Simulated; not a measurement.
# Au4Be4, r2SCAN: a self-consistent calculation at fixed positions

Program: an electronic-structure code (development build), plane waves with its own PAW datasets. The cell matches entry 1510595 of the Crystallography Open Database, at 0.975 times its volume per atom.

## Input

Lengths are in Å, energies in eV and positions fractional. Keys for the starting density, mixing and convergence are left out.

```yaml
crystal:
  lattice:
    - [4.628116, 0.0, 0.0]
    - [0.0, 4.628116, 0.0]
    - [0.0, 0.0, 4.628116]
  atoms:
    - { symbol: Au, position: [0.15, 0.15, 0.15] }
    - { symbol: Au, position: [0.35, 0.85, 0.65] }
    - { symbol: Au, position: [0.65, 0.35, 0.85] }
    - { symbol: Au, position: [0.85, 0.65, 0.35] }
    - { symbol: Be, position: [0.844, 0.844, 0.844] }
    - { symbol: Be, position: [0.656, 0.156, 0.344] }
    - { symbol: Be, position: [0.344, 0.656, 0.156] }
    - { symbol: Be, position: [0.156, 0.344, 0.656] }
kpoints:
  mp_grid: { grid: [4, 4, 4], shift: [0.5, 0.5, 0.5] }
magnetization:
  spin_polarized: false
scf:
  occupations: { method: fermi_dirac }
  lower_state_search: "off"
hamiltonian:
  pseudopotentials: { kind: paw }
  xc: r2scan
basis:
  ecutwfc: 500
```

## Result

- Free energy: -53028.3400 eV per cell, -6628.5425 eV per atom (its zero depends on the PAW datasets)
- Energy extrapolated to zero smearing: -53028.3108 eV per cell
- Valence electrons: 84
- k-points at the start of the run: 4
- Spin: not polarised

Electrons near each atom are the smooth valence density's integral over a sphere (radii in Å: Au 1.40, Be 1.31). The spheres may overlap, only waves up to 11 Å⁻¹ are summed, and the values aren't ionic charges.

| Atom | Electrons |
|---|---|
| Au 1 | 18.16 |
| Au 2 | 18.16 |
| Au 3 | 18.16 |
| Au 4 | 18.16 |
| Be 5 | 2.09 |
| Be 6 | 2.09 |
| Be 7 | 2.09 |
| Be 8 | 2.09 |

Long-wave Fourier components of the smooth valence density, as its integral over the cell times exp(-iG·r), in electrons:

| h k l | d, Å | Re | Im |
|---|---|---|---|
| 0 1 1 | 3.273 | 0.00 | -22.6 |
| 0 1 -1 | 3.273 | 0.00 | -22.6 |
| 1 0 1 | 3.273 | 0.00 | -22.6 |
| 1 0 -1 | 3.273 | 0.00 | 22.6 |
| 1 1 0 | 3.273 | 0.00 | -22.6 |
| 1 -1 0 | 3.273 | 0.00 | -22.6 |
| 1 1 1 | 2.672 | 8.73 | 21.3 |
| 1 1 -1 | 2.672 | 8.73 | -21.3 |
| 1 -1 1 | 2.672 | 8.73 | -21.3 |
| 1 -1 -1 | 2.672 | 8.73 | 21.3 |
| 0 0 2 | 2.314 | -11.1 | 0.00 |
| 0 2 0 | 2.314 | -11.1 | 0.00 |
| 2 0 0 | 2.314 | -11.1 | 0.00 |
| 0 1 2 | 2.070 | 0.00 | -16.5 |

This state isn't known to be the ground state.
